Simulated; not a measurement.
# V2O6La2, PBE +U: a self-consistent calculation at fixed positions

Program: an electronic-structure code (development build), plane waves with its own PAW datasets. The cell is a known structure type with other elements put in, at an estimated volume. It was generated, and needn't be a real material.

## Input

Lengths are in Å, energies in eV and positions fractional. Keys for the starting density, mixing and convergence are left out.

```yaml
crystal:
  lattice:
    - [4.07430665, 0.0, 0.0]
    - [0.0, 4.07430665, 0.0]
    - [0.0, 0.0, 8.14861329]
  symmetry: { detect: false, time_reversal: true }
  atoms:
    - { symbol: V, position: [0.0, 0.0, 0.0], spin: 2.0 }
    - { symbol: V, position: [0.0, 0.0, 0.5], spin: -2.0 }
    - { symbol: O, position: [0.5, 0.0, 0.0] }
    - { symbol: O, position: [0.5, 0.0, 0.5] }
    - { symbol: O, position: [0.0, 0.5, 0.0] }
    - { symbol: O, position: [0.0, 0.5, 0.5] }
    - { symbol: O, position: [0.0, 0.0, 0.25] }
    - { symbol: O, position: [0.0, 0.0, 0.75] }
    - { symbol: La, position: [0.5, 0.5, 0.25] }
    - { symbol: La, position: [0.5, 0.5, 0.75] }
kpoints:
  mp_grid: { grid: [5, 5, 3], shift: [0.0, 0.0, 0.5] }
magnetization:
  spin_polarized: true
scf:
  occupations: { method: fermi_dirac }
hamiltonian:
  pseudopotentials: { kind: paw }
  xc: pbe
  hubbard:
    projectors: all-electron-ortho-atomic
    sites: [{ species: V, l: d, u_eff: 1.72 }]
basis:
  ecutwfc: 420
```

## Result

- Free energy: -21739.8651 eV per cell, -2173.9865 eV per atom (its zero depends on the PAW datasets)
- Energy extrapolated to zero smearing: -21739.8357 eV per cell
- Valence electrons: 84
- k-points at the start of the run: 38
- Spin: collinear
- Total spin moment of the cell: about 0.0 μB

Electrons near each atom are the smooth valence density's integral over a sphere (radii in Å: V 1.40, O 0.95, La 1.40). The spheres may overlap, only waves up to 11 Å⁻¹ are summed, and the values aren't ionic charges. The spin moments are the program's own, from other spheres that don't overlap.

| Atom | Electrons | Spin moment, μB |
|---|---|---|
| V 1 | 12.65 | 1.48 |
| V 2 | 12.65 | -1.48 |
| O 3 | 5.66 | 0.00 |
| O 4 | 5.66 | 0.00 |
| O 5 | 5.66 | 0.00 |
| O 6 | 5.66 | 0.00 |
| O 7 | 5.66 | 0.00 |
| O 8 | 5.66 | 0.00 |
| La 9 | 8.00 | 0.00 |
| La 10 | 8.00 | 0.00 |

Long-wave Fourier components of the smooth valence density, as the integral over the cell of the density times exp(-iG·r), in electrons:

| h k l | d, Å | Re | Im |
|---|---|---|---|
| 0 1 0 | 4.074 | 18.2 | 0.00 |
| 1 0 0 | 4.074 | 18.2 | 0.00 |
| 0 0 2 | 4.074 | 18.2 | 0.00 |
| 0 1 1 | 3.644 | 0.04 | 0.00 |
| 0 1 -1 | 3.644 | -0.04 | 0.00 |
| 1 1 0 | 2.881 | 14.6 | 0.00 |
| 1 -1 0 | 2.881 | 14.6 | 0.00 |
| 0 1 2 | 2.881 | 14.6 | 0.00 |
| 0 1 -2 | 2.881 | 14.6 | 0.00 |
| 1 0 2 | 2.881 | 14.5 | 0.00 |
| 1 0 -2 | 2.881 | 14.7 | 0.00 |
| 1 1 1 | 2.716 | -0.04 | 0.00 |
| 1 1 -1 | 2.716 | -0.08 | 0.00 |
| 1 -1 1 | 2.716 | 0.04 | 0.00 |

This state isn't known to be the ground state.
